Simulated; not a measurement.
# Sn4Co2, PBE +U with spin-orbit coupling: a self-consistent calculation at fixed positions

Program: an electronic-structure code (development build), plane waves with its own PAW datasets. The cell is a known structure type with other elements put in, at an estimated volume. It was generated, and needn't be a real material.

## Input

Lengths are in Å, energies in eV and positions fractional. Keys for the starting density, mixing and convergence are left out.

```yaml
crystal:
  lattice:
    - [3.541913, 3.541913, 0.0]
    - [-3.541913, 3.541913, 0.0]
    - [1.770956, 1.770956, -4.369781]
  atoms:
    - { symbol: Sn, position: [0.3333, 0.0, 0.3334] }
    - { symbol: Sn, position: [0.8333, 0.5, 0.3334] }
    - { symbol: Sn, position: [0.1667, 0.5, 0.6666] }
    - { symbol: Sn, position: [0.6667, 0.0, 0.6666] }
    - { symbol: Co, position: [0.0, 0.0, 0.0], spin: 3, spin_axis: [0.35162, 0.35162, -0.8676] }
    - { symbol: Co, position: [0.5, 0.5, 0.0], spin: 3, spin_axis: [0.35162, 0.35162, -0.8676] }
kpoints:
  mp_grid: { grid: [4, 4, 4], shift: [0.0, 0.0, 0.0] }
magnetization:
  noncollinear: true
  spin_orbit: true
scf:
  occupations: { method: fermi_dirac }
hamiltonian:
  pseudopotentials: { kind: paw_fr }
  xc: pbe
  hubbard:
    projectors: all-electron-ortho-atomic
    sites: [{ species: Co, l: d, u_eff: 6.74 }]
basis:
  ecutwfc: 420
```

## Result

- Free energy: -34349.9336 eV per cell, -5724.9889 eV per atom (its zero depends on the PAW datasets)
- Energy extrapolated to zero smearing: -34349.8821 eV per cell
- Valence electrons: 90
- k-points at the start of the run: 64 (the crystal's symmetry wasn't imposed)
- Spin: spinor wavefunctions
- Total spin moment of the cell: about (0.0, 0.0, 0.0) μB

Electrons near each atom are the smooth valence density's integral over a sphere (radii in Å: Sn 1.40, Co 1.39). The spheres may overlap, only waves up to 11 Å⁻¹ are summed, and the values aren't ionic charges. The spin moments are the program's own, under a smooth weight round each atom that overlaps its neighbours', so an atom can show some of a neighbour's spin and they needn't add up to the total.

| Atom | Electrons | Spin moment (x, y, z), μB |
|---|---|---|
| Sn 1 | 12.42 | 0.00, 0.00, 0.00 |
| Sn 2 | 12.42 | 0.00, 0.00, 0.00 |
| Sn 3 | 12.42 | 0.00, 0.00, 0.00 |
| Sn 4 | 12.42 | 0.00, 0.00, 0.00 |
| Co 5 | 16.37 | -0.68, -0.60, 1.53 |
| Co 6 | 16.37 | 0.65, 0.64, -1.53 |

Eigenvalues of the Hubbard occupation matrices (spin and orbital together):

- Co 5 3d: 0.03 0.05 0.94 0.94 0.96 0.96 0.97 0.98 0.98 0.98
- Co 6 3d: 0.03 0.05 0.94 0.94 0.96 0.96 0.97 0.98 0.98 0.98

Long-wave Fourier components of the smooth valence density, as its integral over the cell times exp(-iG·r), in electrons:

| h k l | d, Å | Re | Im |
|---|---|---|---|
| 0 0 1 | 4.370 | 8.07 | 0.00 |
| 1 1 0 | 3.283 | 8.78 | 0.00 |
| 1 -1 0 | 3.283 | 8.78 | 0.00 |
| 1 1 1 | 3.283 | 8.78 | 0.00 |
| 1 -1 1 | 3.283 | 8.78 | 0.00 |
| 0 2 0 | 2.505 | 50.0 | 0.00 |
| 2 0 1 | 2.505 | 50.1 | 0.00 |
| 1 1 -1 | 2.250 | 45.4 | 0.00 |
| 1 -1 -1 | 2.250 | 45.4 | 0.00 |
| 1 1 2 | 2.250 | 45.4 | 0.00 |
| 1 -1 2 | 2.250 | 45.4 | 0.00 |
| 0 0 2 | 2.185 | 9.01 | 0.00 |
| 2 0 0 | 2.173 | 8.95 | 0.00 |
| 0 2 1 | 2.173 | 8.98 | 0.00 |

This state isn't known to be the ground state.
